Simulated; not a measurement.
# S2Si2Sm2, LDA with spin-orbit coupling: a self-consistent calculation at fixed positions

Program: an electronic-structure code (development build), plane waves with its own PAW datasets. The cell is a known structure type with other elements put in, at an estimated volume. It was generated, and needn't be a real material.

## Input

Lengths are in Å, energies in eV and positions fractional. Keys for the starting density, mixing and convergence are left out.

```yaml
crystal:
  lattice:
    - [3.82310784, 0.0, 0.0]
    - [0.0, 3.82310784, 0.0]
    - [0.0, 0.0, 8.68937181]
  atoms:
    - { symbol: S, position: [0.0, 0.5, 0.622] }
    - { symbol: S, position: [0.5, 0.0, 0.378] }
    - { symbol: Si, position: [0.0, 0.0, 0.0] }
    - { symbol: Si, position: [0.5, 0.5, 0.0] }
    - { symbol: Sm, position: [0.0, 0.5, 0.2725], spin: 5, spin_axis: [0.14117, -0.31799, 0.93752] }
    - { symbol: Sm, position: [0.5, 0.0, 0.7275], spin: 5, spin_axis: [0.14117, -0.31799, 0.93752] }
kpoints:
  mp_grid: { grid: [5, 5, 2], shift: [0.5, 0.5, 0.5] }
magnetization:
  noncollinear: true
  spin_orbit: true
scf:
  occupations: { method: fermi_dirac }
hamiltonian:
  pseudopotentials: { kind: paw_fr }
  xc: lda
basis:
  ecutwfc: 420
```

## Result

- Free energy: -19076.3325 eV per cell, -3179.3888 eV per atom (its zero depends on the PAW datasets)
- Energy extrapolated to zero smearing: -19076.0647 eV per cell
- Valence electrons: 52
- k-points at the start of the run: 25
- Spin: spinor wavefunctions
- Total spin moment of the cell: about (-1.4, -10.2, 0.0) μB

Electrons near each atom are the smooth valence density's integral over a sphere (radii in Å: S 1.32, Si 1.40, Sm 1.40). The spheres may overlap, only waves up to 11 Å⁻¹ are summed, and the values aren't ionic charges. The spin moments are the program's own, under a smooth weight round each atom that overlaps its neighbours', so an atom can show some of a neighbour's spin and they needn't add up to the total.

| Atom | Electrons | Spin moment (x, y, z), μB |
|---|---|---|
| S 1 | 5.30 | 0.02, 0.12, 0.00 |
| S 2 | 5.30 | 0.02, 0.12, 0.00 |
| Si 3 | 3.17 | 0.00, 0.01, 0.00 |
| Si 4 | 3.17 | 0.00, 0.01, 0.00 |
| Sm 5 | 13.75 | -0.70, -4.92, 0.01 |
| Sm 6 | 13.75 | -0.70, -4.92, 0.01 |

Long-wave Fourier components of the smooth valence density, as its integral over the cell times exp(-iG·r), in electrons:

| h k l | d, Å | Re | Im |
|---|---|---|---|
| 0 0 1 | 8.689 | -5.13 | 0.00 |
| 0 0 2 | 4.345 | -17.5 | 0.00 |
| 0 1 1 | 3.499 | 0.00 | 15.0 |
| 0 1 -1 | 3.499 | 0.00 | -15.0 |
| 1 0 1 | 3.499 | 0.00 | -15.0 |
| 1 0 -1 | 3.499 | 0.00 | 15.0 |
| 0 0 3 | 2.897 | 11.9 | 0.00 |
| 0 1 2 | 2.870 | 0.00 | 0.31 |
| 0 1 -2 | 2.870 | 0.00 | -0.31 |
| 1 0 2 | 2.870 | 0.00 | -0.31 |
| 1 0 -2 | 2.870 | 0.00 | 0.31 |
| 1 1 0 | 2.703 | -18.4 | 0.00 |
| 1 -1 0 | 2.703 | -18.4 | 0.00 |
| 1 1 1 | 2.581 | 5.97 | 0.00 |

This state isn't known to be the ground state. An open f shell has many self-consistent states, and a run often ends in a higher one.
